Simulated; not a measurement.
# AlCs, r2SCAN: a self-consistent calculation at fixed positions

Program: an electronic-structure code (development build), plane waves with its own PAW datasets. The system is an isolated atom, molecule or cluster in a periodic box.

## Input

Lengths are in Å, energies in eV and positions fractional. Keys for the starting density, mixing and convergence are left out.

```yaml
crystal:
  lattice:
    - [11.969044, 0.0, 0.0]
    - [0.0, 14.796498, 0.0]
    - [0.0, 0.0, 12.41393]
  atoms:
    - { symbol: Al, position: [0.264454, 0.763472, 0.413195] }
    - { symbol: Cs, position: [0.135356, 0.546436, 0.271934] }
kpoints:
  mp_grid: { grid: [1, 1, 1], shift: [0.0, 0.0, 0.0] }
magnetization:
  spin_polarized: false
scf:
  occupations: { method: fermi_dirac, width: 0.0536 }
  lower_state_search: "off"
hamiltonian:
  pseudopotentials: { kind: paw }
  xc: r2scan
basis:
  ecutwfc: 500
```

## Result

- Free energy: -6222.4186 eV per cell, -3111.2093 eV per atom (its zero depends on the PAW datasets)
- Energy extrapolated to zero smearing: -6222.3861 eV per cell
- Valence electrons: 12
- k-points at the start of the run: 1
- Spin: not polarised

Electrons near each atom are the smooth valence density's integral over a sphere (radii in Å: Al 1.40, Cs 1.40). The spheres may overlap, only waves up to 11 Å⁻¹ are summed, and the values aren't ionic charges.

| Atom | Electrons |
|---|---|
| Al 1 | 1.56 |
| Cs 2 | 6.66 |

Long-wave Fourier components of the smooth valence density, as its integral over the cell times exp(-iG·r), in electrons:

| h k l | d, Å | Re | Im |
|---|---|---|---|
| 0 1 0 | 14.796 | -7.63 | 5.37 |
| 0 0 1 | 12.414 | -3.64 | -9.51 |
| 1 0 0 | 11.969 | 5.01 | -8.95 |
| 0 1 1 | 9.510 | 4.37 | 4.61 |
| 0 1 -1 | 9.510 | -2.80 | -9.82 |
| 1 1 0 | 9.306 | -0.58 | 6.48 |
| 1 -1 0 | 9.306 | -9.21 | 4.07 |
| 1 0 1 | 8.616 | -7.36 | -1.77 |
| 1 0 -1 | 8.616 | 6.48 | 7.81 |
| 1 1 1 | 7.446 | 4.75 | 1.15 |
| 1 1 -1 | 7.446 | -7.85 | -2.22 |
| 1 -1 1 | 7.446 | 6.72 | 6.75 |
| 1 -1 -1 | 7.446 | -0.85 | -7.77 |
| 0 2 0 | 7.398 | 3.70 | -3.57 |

This state isn't known to be the ground state.
